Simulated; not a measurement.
# Sb2Ag2Mg2Pd, PBE: a self-consistent calculation at fixed positions

Program: an electronic-structure code (development build), plane waves with its own PAW datasets. The cell is a crystal's, with a point defect. It was generated, and needn't be a real material.

## Input

Lengths are in Å, energies in eV and positions fractional. Keys for the starting density, mixing and convergence are left out.

```yaml
crystal:
  lattice:
    - [4.485853, 0.151833, 0.025181]
    - [0.151833, 4.622255, -0.046976]
    - [0.039251, -0.073225, 7.129678]
  atoms:
    - { symbol: Sb, position: [0.263178, 0.23522, 0.727464] }
    - { symbol: Sb, position: [0.754191, 0.73951, 0.286315] }
    - { symbol: Ag, position: [0.760778, 0.230606, 0.000296] }
    - { symbol: Ag, position: [0.268653, 0.746828, 0.005269] }
    - { symbol: Mg, position: [0.26614, 0.232778, 0.336099] }
    - { symbol: Mg, position: [0.729202, 0.748742, 0.666478] }
    - { symbol: Pd, position: [0.239262, 0.72161, 0.470724] }
kpoints:
  mp_grid: { grid: [4, 4, 3], shift: [0.0, 0.0, 0.0] }
magnetization:
  spin_polarized: false
scf:
  occupations: { method: fermi_dirac }
  lower_state_search: "off"
hamiltonian:
  pseudopotentials: { kind: paw }
  xc: pbe
basis:
  ecutwfc: 420
```

## Result

- Free energy: -38971.6658 eV per cell, -5567.3808 eV per atom (its zero depends on the PAW datasets)
- Energy extrapolated to zero smearing: -38971.6345 eV per cell
- Valence electrons: 106
- k-points at the start of the run: 26
- Spin: not polarised

Electrons near each atom are the smooth valence density's integral over a sphere (radii in Å: Sb 1.40, Ag 1.40, Mg 1.40, Pd 1.40). The spheres may overlap, only waves up to 11 Å⁻¹ are summed, and the values aren't ionic charges.

| Atom | Electrons |
|---|---|
| Sb 1 | 13.13 |
| Sb 2 | 13.25 |
| Ag 3 | 17.97 |
| Ag 4 | 17.96 |
| Mg 5 | 9.06 |
| Mg 6 | 8.96 |
| Pd 7 | 17.61 |

Long-wave Fourier components of the smooth valence density, as its integral over the cell times exp(-iG·r), in electrons:

| h k l | d, Å | Re | Im |
|---|---|---|---|
| 0 0 1 | 7.128 | 4.50 | -3.35 |
| 0 1 0 | 4.614 | 0.11 | 14.8 |
| 1 0 0 | 4.478 | -2.34 | -14.6 |
| 0 1 -1 | 3.911 | -6.96 | -15.5 |
| 0 1 1 | 3.837 | 13.8 | -12.6 |
| 1 0 1 | 3.813 | 3.83 | 11.3 |
| 1 0 -1 | 3.771 | -5.05 | 14.1 |
| 0 0 2 | 3.564 | 14.4 | 5.52 |
| 1 1 0 | 3.326 | 5.27 | 0.94 |
| 1 -1 0 | 3.111 | -5.31 | 2.52 |
| 1 1 -1 | 3.021 | 23.6 | -0.10 |
| 1 1 1 | 3.007 | 25.6 | -5.41 |
| 1 -1 1 | 2.875 | -24.2 | 6.10 |
| 0 1 -2 | 2.850 | -3.97 | 11.1 |

This state isn't known to be the ground state.
